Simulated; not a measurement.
# BaAlGeH, PBE: a self-consistent calculation at fixed positions

Program: an electronic-structure code (development build), plane waves with its own PAW datasets. The cell is strained, with displaced atoms. It was generated, and needn't be a real material.

## Input

Lengths are in Å, energies in eV and positions fractional. Keys for the starting density, mixing and convergence are left out.

```yaml
crystal:
  lattice:
    - [2.230298, 3.885957, -0.133261]
    - [-2.21018, 3.874342, -0.019949]
    - [-0.136034, -0.106193, 5.082028]
  atoms:
    - { symbol: Ba, position: [0.015849, 0.01002, 0.961765] }
    - { symbol: Al, position: [0.695066, 0.643309, 0.569014] }
    - { symbol: Ge, position: [0.332784, 0.29734, 0.436703] }
    - { symbol: H, position: [0.603718, 0.730987, 0.837267] }
kpoints:
  mp_grid: { grid: [5, 5, 4], shift: [0.5, 0.0, 0.5] }
magnetization:
  spin_polarized: false
scf:
  occupations: { method: fermi_dirac }
  lower_state_search: "off"
hamiltonian:
  pseudopotentials: { kind: paw }
  xc: pbe
basis:
  ecutwfc: 420
```

## Result

- Free energy: -10799.1333 eV per cell, -2699.7833 eV per atom (its zero depends on the PAW datasets)
- Energy extrapolated to zero smearing: -10799.1331 eV per cell
- Valence electrons: 28
- k-points at the start of the run: 50
- Spin: not polarised

Electrons near each atom are the smooth valence density's integral over a sphere (radii in Å: Ba 1.40, Al 1.40, Ge 1.40, H 0.66). The spheres may overlap, only waves up to 11 Å⁻¹ are summed, and the values aren't ionic charges.

| Atom | Electrons |
|---|---|
| Ba 1 | 7.42 |
| Al 2 | 2.37 |
| Ge 3 | 12.92 |
| H 4 | 0.78 |

Long-wave Fourier components of the smooth valence density, as its integral over the cell times exp(-iG·r), in electrons:

| h k l | d, Å | Re | Im |
|---|---|---|---|
| 0 0 1 | 5.074 | -5.91 | -1.65 |
| 1 1 0 | 3.878 | -3.67 | 5.64 |
| 1 0 0 | 3.857 | -1.59 | -8.61 |
| 0 1 0 | 3.845 | 0.91 | -9.22 |
| 1 0 -1 | 3.172 | 12.1 | 5.18 |
| 1 1 -1 | 3.143 | 6.13 | -10.2 |
| 0 1 1 | 3.102 | 1.97 | 10.2 |
| 0 1 -1 | 3.028 | 10.6 | 6.69 |
| 1 1 1 | 3.022 | 13.1 | -4.06 |
| 1 0 1 | 2.978 | 3.71 | 9.25 |
| 0 0 2 | 2.537 | 7.86 | 7.70 |
| 2 1 0 | 2.237 | 9.76 | 1.66 |
| 1 2 0 | 2.230 | 9.13 | 2.89 |
| 1 -1 0 | 2.218 | 9.57 | -1.34 |

This state isn't known to be the ground state.
